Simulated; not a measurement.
# Ni2C2O6, PBE +U: a self-consistent calculation at fixed positions

Program: an electronic-structure code (development build), plane waves with its own PAW datasets. The cell is a known structure type with other elements put in, then strained and with its atoms displaced. It was generated, and needn't be a real material.

## Input

Lengths are in Å, energies in eV and positions fractional. Keys for the starting density, mixing and convergence are left out.

```yaml
crystal:
  lattice:
    - [4.592427, 0.047144, 0.011274]
    - [-2.255386, 3.973717, -0.011812]
    - [-0.014903, -2.672646, 5.112555]
  atoms:
    - { symbol: Ni, position: [0.988626, 0.001619, 0.995825], spin: 2.0 }
    - { symbol: Ni, position: [0.496047, 0.987767, 0.490669], spin: -2.0 }
    - { symbol: C, position: [0.25064, 0.494096, 0.746379] }
    - { symbol: C, position: [0.7282, 0.488832, 0.251844] }
    - { symbol: O, position: [0.511041, 0.487166, 0.736746] }
    - { symbol: O, position: [0.225858, 0.766411, 0.74089] }
    - { symbol: O, position: [0.980374, 0.215167, 0.726607] }
    - { symbol: O, position: [0.481895, 0.488811, 0.24938] }
    - { symbol: O, position: [0.757359, 0.264772, 0.263881] }
    - { symbol: O, position: [0.028933, 0.778728, 0.252497] }
kpoints:
  mp_grid: { grid: [5, 5, 4], shift: [0.5, 0.5, 0.5] }
magnetization:
  spin_polarized: true
scf:
  occupations: { method: fermi_dirac, width: 0.1268 }
hamiltonian:
  pseudopotentials: { kind: paw }
  xc: pbe
  hubbard:
    sites: [{ species: Ni, l: d, u_eff: 5.15 }]
    projectors: all-electron-ortho-atomic
basis:
  ecutwfc: 420
```

## Result

- Free energy: -15577.8874 eV per cell, -1557.7887 eV per atom (its zero depends on the PAW datasets)
- Energy extrapolated to zero smearing: -15577.8874 eV per cell
- Valence electrons: 80
- k-points at the start of the run: 50
- Spin: collinear
- Total spin moment of the cell: about 0.0 μB

Electrons near each atom are the smooth valence density's integral over a sphere (radii in Å: Ni 1.38, C 1.06, O 0.95). The spheres may overlap, only waves up to 11 Å⁻¹ are summed, and the values aren't ionic charges. The spin moments are the program's own, from other spheres that don't overlap.

| Atom | Electrons | Spin moment, μB |
|---|---|---|
| Ni 1 | 17.14 | 1.71 |
| Ni 2 | 17.26 | -1.71 |
| C 3 | 6.38 | 0.00 |
| C 4 | 7.20 | 0.00 |
| O 5 | 6.10 | 0.00 |
| O 6 | 5.95 | 0.00 |
| O 7 | 6.07 | 0.00 |
| O 8 | 6.26 | 0.00 |
| O 9 | 6.27 | 0.00 |
| O 10 | 5.89 | 0.00 |

Long-wave Fourier components of the smooth valence density, as the integral over the cell of the density times exp(-iG·r), in electrons:

| h k l | d, Å | Re | Im |
|---|---|---|---|
| 0 0 1 | 5.108 | -2.21 | -0.60 |
| 1 0 0 | 3.889 | 0.61 | 0.18 |
| 0 1 -1 | 3.870 | 0.48 | -1.16 |
| 1 -1 0 | 3.817 | 0.78 | -0.17 |
| 1 0 -1 | 3.554 | 16.2 | -0.85 |
| 0 1 0 | 3.539 | 16.2 | 0.04 |
| 1 -1 1 | 3.517 | 16.3 | 1.58 |
| 1 0 1 | 2.776 | 35.3 | 2.83 |
| 0 1 -2 | 2.770 | 36.2 | -1.12 |
| 1 -1 -1 | 2.741 | 36.0 | -1.58 |
| 0 0 2 | 2.554 | -2.42 | 0.59 |
| 1 0 -2 | 2.434 | 0.76 | 2.05 |
| 0 1 1 | 2.429 | 0.14 | 0.16 |
| 1 -1 2 | 2.428 | 0.43 | 1.52 |

This state isn't known to be the ground state.
